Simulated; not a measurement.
# TlHg, PBE: a self-consistent calculation at fixed positions

Program: an electronic-structure code (development build), plane waves with its own PAW datasets. The cell is strained, with displaced atoms. It was generated, and needn't be a real material.

## Input

Lengths are in Å, energies in eV and positions fractional. Keys for the starting density, mixing and convergence are left out.

```yaml
crystal:
  lattice:
    - [3.6694, -0.009765, -0.013365]
    - [-0.009765, 3.667308, 0.007431]
    - [-0.013365, 0.007431, 3.658472]
  atoms:
    - { symbol: Tl, position: [0.504045, 0.520586, 0.508213] }
    - { symbol: Hg, position: [0.019527, 0.029608, 0.995338] }
kpoints:
  mp_grid: { grid: [5, 5, 5], shift: [0.5, 0.5, 0.0] }
magnetization:
  spin_polarized: false
scf:
  occupations: { method: fermi_dirac }
  lower_state_search: "off"
hamiltonian:
  pseudopotentials: { kind: paw }
  xc: pbe
basis:
  ecutwfc: 420
```

## Result

- Free energy: -25257.4556 eV per cell, -12628.7278 eV per atom (its zero depends on the PAW datasets)
- Energy extrapolated to zero smearing: -25257.4418 eV per cell
- Valence electrons: 33
- k-points at the start of the run: 63
- Spin: not polarised

Electrons near each atom are the smooth valence density's integral over a sphere (radii in Å: Tl 1.40, Hg 1.40). The spheres may overlap, only waves up to 11 Å⁻¹ are summed, and the values aren't ionic charges.

| Atom | Electrons |
|---|---|
| Tl 1 | 11.28 |
| Hg 2 | 18.59 |

Long-wave Fourier components of the smooth valence density, as its integral over the cell times exp(-iG·r), in electrons:

| h k l | d, Å | Re | Im |
|---|---|---|---|
| 1 0 0 | 3.669 | 6.01 | -1.55 |
| 0 1 0 | 3.667 | 5.93 | -1.59 |
| 0 0 1 | 3.658 | 6.13 | 0.85 |
| 1 -1 0 | 2.601 | 16.7 | 1.29 |
| 1 0 -1 | 2.600 | 16.6 | -1.51 |
| 0 1 1 | 2.595 | 16.5 | -2.74 |
| 1 1 0 | 2.587 | 16.0 | -4.20 |
| 0 1 -1 | 2.585 | 16.3 | -2.77 |
| 1 0 1 | 2.581 | 16.5 | -1.45 |
| 1 -1 -1 | 2.128 | 4.28 | -0.37 |
| 1 1 -1 | 2.115 | 3.76 | -2.37 |
| 1 -1 1 | 2.112 | 4.17 | 0.56 |
| 1 1 1 | 2.110 | 3.97 | -1.46 |
| 2 0 0 | 1.835 | 9.67 | -1.79 |

This state isn't known to be the ground state.
